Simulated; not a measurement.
# Ir4Lu4Si4, PBEsol +U: a self-consistent calculation at fixed positions

Program: an electronic-structure code (development build), plane waves with its own PAW datasets. The cell is a slab in vacuum. It was generated, and needn't be a real material.

## Input

Lengths are in Å, energies in eV and positions fractional. Keys for the starting density, mixing and convergence are left out.

```yaml
crystal:
  lattice:
    - [6.990941, 0.0, 0.0]
    - [0.143377, 3.996329, 0.0]
    - [0.0, 0.0, 23.45989547]
  atoms:
    - { symbol: Ir, position: [0.386512, 0.188013, 0.56821541] }
    - { symbol: Ir, position: [0.130368, 0.654692, 0.40235023] }
    - { symbol: Ir, position: [0.847453, 0.180583, 0.44502871] }
    - { symbol: Ir, position: [0.676583, 0.704161, 0.62063777] }
    - { symbol: Lu, position: [0.043008, 0.197606, 0.63767955] }
    - { symbol: Lu, position: [0.519604, 0.736353, 0.49069913] }
    - { symbol: Lu, position: [0.523539, 0.16828, 0.36232046] }
    - { symbol: Lu, position: [0.057187, 0.677698, 0.53306636] }
    - { symbol: Si, position: [0.18491, 0.28452, 0.45562664] }
    - { symbol: Si, position: [0.337919, 0.640248, 0.62509117] }
    - { symbol: Si, position: [0.704229, 0.151263, 0.55833534] }
    - { symbol: Si, position: [0.796686, 0.670996, 0.39318365] }
kpoints:
  mp_grid: { grid: [3, 5, 1], shift: [0.0, 0.0, 0.0] }
magnetization:
  spin_polarized: false
scf:
  occupations: { method: fermi_dirac, width: 0.03 }
  lower_state_search: "off"
hamiltonian:
  pseudopotentials: { kind: paw }
  xc: pbesol
  hubbard:
    projectors: atomic
    sites: [{ species: Ir, l: d, u: 2.84, j: 0.87 }]
efield:
  axis: 3
  dipole_correction: true
basis:
  ecutwfc: 420
```

## Result

- Free energy: -108124.8911 eV per cell, -9010.4076 eV per atom (its zero depends on the PAW datasets)
- Energy extrapolated to zero smearing: -108124.8814 eV per cell
- Valence electrons: 184
- k-points at the start of the run: 8
- Spin: not polarised

Electrons near each atom are the smooth valence density's integral over a sphere (radii in Å: Ir 1.40, Lu 1.40, Si 1.40). The spheres may overlap, only waves up to 11 Å⁻¹ are summed, and the values aren't ionic charges.

| Atom | Electrons |
|---|---|
| Ir 1 | 16.39 |
| Ir 2 | 16.28 |
| Ir 3 | 16.18 |
| Ir 4 | 15.98 |
| Lu 5 | 22.85 |
| Lu 6 | 22.94 |
| Lu 7 | 22.73 |
| Lu 8 | 22.97 |
| Si 9 | 4.51 |
| Si 10 | 3.72 |
| Si 11 | 3.89 |
| Si 12 | 3.82 |

Eigenvalues of the Hubbard occupation matrices (for one spin):

- Ir 1 5d: 0.87 0.88 0.90 0.91 0.92
- Ir 2 5d: 0.86 0.88 0.89 0.92 0.92
- Ir 3 5d: 0.86 0.87 0.90 0.90 0.92
- Ir 4 5d: 0.85 0.87 0.88 0.90 0.92

Long-wave Fourier components of the smooth valence density, as its integral over the cell times exp(-iG·r), in electrons:

| h k l | d, Å | Re | Im |
|---|---|---|---|
| 0 0 1 | 23.460 | -152 | 7.52 |
| 0 0 2 | 11.730 | 75.1 | -10.4 |
| 0 0 3 | 7.820 | -0.13 | 7.74 |
| 1 0 0 | 6.986 | -1.31 | -2.42 |
| 1 0 1 | 6.696 | 4.13 | 21.2 |
| 1 0 -1 | 6.696 | -2.59 | -15.6 |
| 1 0 2 | 6.002 | -6.11 | -23.8 |
| 1 0 -2 | 6.002 | 6.15 | 16.7 |
| 0 0 4 | 5.865 | -35.0 | -2.62 |
| 1 0 3 | 5.210 | 9.34 | 6.68 |
| 1 0 -3 | 5.210 | -8.05 | 0.32 |
| 0 0 5 | 4.692 | 23.5 | -0.39 |
| 1 0 4 | 4.492 | -15.9 | 17.0 |
| 1 0 -4 | 4.492 | 8.39 | -20.7 |

This state isn't known to be the ground state.
